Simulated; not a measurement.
# Bi2Cd2I2Se3, r2SCAN: a self-consistent calculation at fixed positions

Program: an electronic-structure code (development build), plane waves with its own PAW datasets. The cell is a crystal's, with a point defect. It was generated, and needn't be a real material.

## Input

Lengths are in Å, energies in eV and positions fractional. Keys for the starting density, mixing and convergence are left out.

```yaml
crystal:
  lattice:
    - [0.008702, 4.131966, -0.026185]
    - [6.792652, -2.051806, -0.002081]
    - [0.178448, 0.063987, -10.243062]
  atoms:
    - { symbol: Bi, position: [0.24838, 0.564658, 0.334634] }
    - { symbol: Bi, position: [0.722339, 0.459008, 0.719202] }
    - { symbol: Cd, position: [0.014124, 0.031451, 0.510204] }
    - { symbol: Cd, position: [0.045768, 0.047201, 0.981612] }
    - { symbol: I, position: [0.340137, 0.731777, 0.913904] }
    - { symbol: I, position: [0.609076, 0.290936, 0.078743] }
    - { symbol: Se, position: [0.96477, 0.814541, 0.268723] }
    - { symbol: Se, position: [0.34378, 0.705062, 0.550638] }
    - { symbol: Se, position: [0.648529, 0.24605, 0.45388] }
kpoints:
  mp_grid: { grid: [5, 3, 2], shift: [0.5, 0.0, 0.5] }
magnetization:
  spin_polarized: false
scf:
  occupations: { method: fermi_dirac }
  lower_state_search: "off"
hamiltonian:
  pseudopotentials: { kind: paw }
  xc: r2scan
basis:
  ecutwfc: 500
```

## Result

- Free energy: -72850.6011 eV per cell, -8094.5112 eV per atom (its zero depends on the PAW datasets)
- Energy extrapolated to zero smearing: -72850.5693 eV per cell
- Valence electrons: 152
- k-points at the start of the run: 15
- Spin: not polarised

Electrons near each atom are the smooth valence density's integral over a sphere (radii in Å: Bi 1.40, Cd 1.40, I 1.40, Se 1.40). The spheres may overlap, only waves up to 11 Å⁻¹ are summed, and the values aren't ionic charges.

| Atom | Electrons |
|---|---|
| Bi 1 | 12.89 |
| Bi 2 | 12.58 |
| Cd 3 | 18.65 |
| Cd 4 | 18.58 |
| I 5 | 15.08 |
| I 6 | 15.13 |
| Se 7 | 15.09 |
| Se 8 | 15.11 |
| Se 9 | 15.06 |

Long-wave Fourier components of the smooth valence density, as its integral over the cell times exp(-iG·r), in electrons:

| h k l | d, Å | Re | Im |
|---|---|---|---|
| 0 0 1 | 10.242 | -13.1 | -9.14 |
| 0 1 0 | 6.796 | 7.50 | 6.24 |
| 0 1 1 | 5.714 | 4.12 | -9.26 |
| 0 1 -1 | 5.612 | 6.80 | 0.63 |
| 0 0 2 | 5.121 | 40.6 | 10.7 |
| 0 1 2 | 4.129 | 20.4 | -18.3 |
| 0 1 -2 | 4.052 | 46.9 | -22.1 |
| 1 0 0 | 3.957 | 10.4 | -6.17 |
| 1 -1 0 | 3.949 | 0.38 | -10.3 |
| 1 0 1 | 3.714 | -1.20 | -11.9 |
| 1 -1 1 | 3.692 | -1.09 | -12.2 |
| 1 -1 -1 | 3.677 | 13.4 | -4.17 |
| 1 0 -1 | 3.670 | -2.52 | 7.88 |
| 0 0 3 | 3.414 | 3.21 | 11.7 |

This state isn't known to be the ground state.
